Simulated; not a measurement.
# La4CuLiO8, BLYP: a self-consistent calculation at fixed positions

Program: an electronic-structure code (development build), plane waves with its own PAW datasets. The cell is strained, with displaced atoms. It was generated, and needn't be a real material.

## Input

Lengths are in Å, energies in eV and positions fractional. Keys for the starting density, mixing and convergence are left out.

```yaml
crystal:
  lattice:
    - [-5.138638, -0.031453, 0.030424]
    - [-0.031449, -5.134435, 0.020028]
    - [-0.022378, 2.542133, 6.312094]
  atoms:
    - { symbol: La, position: [0.991704, 0.387429, 0.716539] }
    - { symbol: La, position: [0.989899, 0.649522, 0.285836] }
    - { symbol: La, position: [0.525042, 0.850445, 0.731978] }
    - { symbol: La, position: [0.507934, 0.127956, 0.276721] }
    - { symbol: Cu, position: [0.98381, 0.983735, 0.987863] }
    - { symbol: Li, position: [0.482155, 0.505621, 0.000488] }
    - { symbol: O, position: [0.732494, 0.776435, 0.005828] }
    - { symbol: O, position: [0.239245, 0.231039, 0.006168] }
    - { symbol: O, position: [0.750745, 0.231752, 0.000849] }
    - { symbol: O, position: [0.286616, 0.775135, 0.99392] }
    - { symbol: O, position: [0.977015, 0.141514, 0.34715] }
    - { symbol: O, position: [0.992243, 0.830889, 0.662284] }
    - { symbol: O, position: [0.510201, 0.65861, 0.37356] }
    - { symbol: O, position: [0.513615, 0.316207, 0.631666] }
kpoints:
  mp_grid: { grid: [4, 4, 3], shift: [0.5, 0.5, 0.0] }
magnetization:
  spin_polarized: false
scf:
  occupations: { method: fermi_dirac }
  lower_state_search: "off"
hamiltonian:
  pseudopotentials: { kind: paw }
  xc: blyp
basis:
  ecutwfc: 420
```

## Result

- Free energy: -36485.6870 eV per cell, -2606.1205 eV per atom (its zero depends on the PAW datasets)
- Energy extrapolated to zero smearing: -36485.6784 eV per cell
- Valence electrons: 114
- k-points at the start of the run: 24
- Spin: not polarised

Electrons near each atom are the smooth valence density's integral over a sphere (radii in Å: La 1.40, Cu 1.40, Li 1.40, O 0.95). The spheres may overlap, only waves up to 11 Å⁻¹ are summed, and the values aren't ionic charges.

| Atom | Electrons |
|---|---|
| La 1 | 8.31 |
| La 2 | 8.30 |
| La 3 | 8.51 |
| La 4 | 8.47 |
| Cu 5 | 20.87 |
| Li 6 | 4.65 |
| O 7 | 5.91 |
| O 8 | 5.75 |
| O 9 | 5.83 |
| O 10 | 5.81 |
| O 11 | 5.73 |
| O 12 | 5.76 |
| O 13 | 5.70 |
| O 14 | 5.72 |

Long-wave Fourier components of the smooth valence density, as the integral over the cell of the density times exp(-iG·r), in electrons:

| h k l | d, Å | Re | Im |
|---|---|---|---|
| 0 0 1 | 6.322 | 22.8 | 1.50 |
| 1 0 0 | 5.138 | 12.9 | 5.88 |
| 0 1 0 | 4.770 | 17.8 | 3.54 |
| 0 1 -1 | 4.744 | 19.8 | 2.38 |
| 1 0 1 | 4.011 | 12.7 | 1.32 |
| 1 0 -1 | 3.964 | 13.0 | -1.28 |
| 1 1 0 | 3.523 | 13.4 | 3.10 |
| 1 1 -1 | 3.497 | 10.9 | 0.79 |
| 1 -1 1 | 3.474 | 11.7 | 2.77 |
| 1 -1 0 | 3.469 | 14.1 | 1.53 |
| 0 1 1 | 3.270 | 14.7 | 1.35 |
| 0 1 -2 | 3.245 | 16.0 | -2.91 |
| 0 0 2 | 3.161 | 14.4 | 2.65 |
| 1 1 1 | 2.780 | 9.83 | 0.72 |

This state isn't known to be the ground state.
